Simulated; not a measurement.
# Se4Pd2O10, r2SCAN: a self-consistent calculation at fixed positions

Program: an electronic-structure code (development build), plane waves with its own PAW datasets. The cell is disordered. It was generated, and needn't be a real material.

## Input

Lengths are in Å, energies in eV and positions fractional. Keys for the starting density, mixing and convergence are left out.

```yaml
crystal:
  lattice:
    - [7.036814, 0.325479, 0.465451]
    - [-0.380487, 6.756817, 0.095381]
    - [0.707808, -1.711888, 5.305596]
  atoms:
    - { symbol: Se, position: [0.06249, 0.543224, 0.289845] }
    - { symbol: Se, position: [0.15085, 0.565208, 0.778868] }
    - { symbol: Se, position: [0.006791, 0.028249, 0.346891] }
    - { symbol: Se, position: [0.377376, 0.199055, 0.379467] }
    - { symbol: Pd, position: [0.675095, 0.76281, 0.173133] }
    - { symbol: Pd, position: [0.690512, 0.456225, 0.610474] }
    - { symbol: O, position: [0.941028, 0.941282, 0.907384] }
    - { symbol: O, position: [0.720914, 0.152249, 0.15183] }
    - { symbol: O, position: [0.258542, 0.982103, 0.94116] }
    - { symbol: O, position: [0.409548, 0.578589, 0.416913] }
    - { symbol: O, position: [0.825243, 0.806401, 0.587148] }
    - { symbol: O, position: [0.548855, 0.882621, 0.817544] }
    - { symbol: O, position: [0.473959, 0.268442, 0.931063] }
    - { symbol: O, position: [0.078024, 0.2211, 0.93019] }
    - { symbol: O, position: [0.301919, 0.781304, 0.15056] }
    - { symbol: O, position: [0.708319, 0.096703, 0.676894] }
kpoints:
  mp_grid: { grid: [3, 3, 4], shift: [0.5, 0.0, 0.5] }
magnetization:
  spin_polarized: false
scf:
  occupations: { method: methfessel_paxton, width: 0.0304 }
  lower_state_search: "off"
hamiltonian:
  pseudopotentials: { kind: paw }
  xc: r2scan
basis:
  ecutwfc: 500
```

## Result

- Free energy: -41517.5655 eV per cell, -2594.8478 eV per atom (its zero depends on the PAW datasets)
- Energy extrapolated to zero smearing: -41517.5656 eV per cell
- Valence electrons: 160
- k-points at the start of the run: 18
- Spin: not polarised

Electrons near each atom are the smooth valence density's integral over a sphere (radii in Å: Se 1.40, Pd 1.40, O 0.95). The spheres may overlap, only waves up to 11 Å⁻¹ are summed, and the values aren't ionic charges.

| Atom | Electrons |
|---|---|
| Se 1 | 14.44 |
| Se 2 | 14.42 |
| Se 3 | 14.38 |
| Se 4 | 14.34 |
| Pd 5 | 16.68 |
| Pd 6 | 16.70 |
| O 7 | 5.18 |
| O 8 | 5.19 |
| O 9 | 5.16 |
| O 10 | 5.26 |
| O 11 | 5.26 |
| O 12 | 5.16 |
| O 13 | 5.17 |
| O 14 | 5.20 |
| O 15 | 5.25 |
| O 16 | 5.19 |

Long-wave Fourier components of the smooth valence density, as its integral over the cell times exp(-iG·r), in electrons:

| h k l | d, Å | Re | Im |
|---|---|---|---|
| 1 0 0 | 6.945 | 4.99 | 3.85 |
| 0 1 0 | 6.454 | -1.43 | 5.99 |
| 0 0 1 | 5.278 | -7.13 | -13.6 |
| 0 1 -1 | 4.866 | 10.5 | 21.4 |
| 1 1 0 | 4.839 | -7.52 | 13.7 |
| 1 -1 0 | 4.624 | 8.49 | 0.06 |
| 1 0 1 | 4.620 | -4.66 | -11.2 |
| 1 -1 1 | 4.255 | -5.09 | 0.95 |
| 1 0 -1 | 3.881 | 6.04 | -3.36 |
| 1 1 -1 | 3.760 | -3.26 | -12.5 |
| 0 1 1 | 3.590 | 18.7 | -1.10 |
| 2 0 0 | 3.473 | -3.74 | -22.1 |
| 1 1 1 | 3.400 | -9.73 | 4.94 |
| 0 2 0 | 3.227 | 11.3 | -15.8 |

This state isn't known to be the ground state.
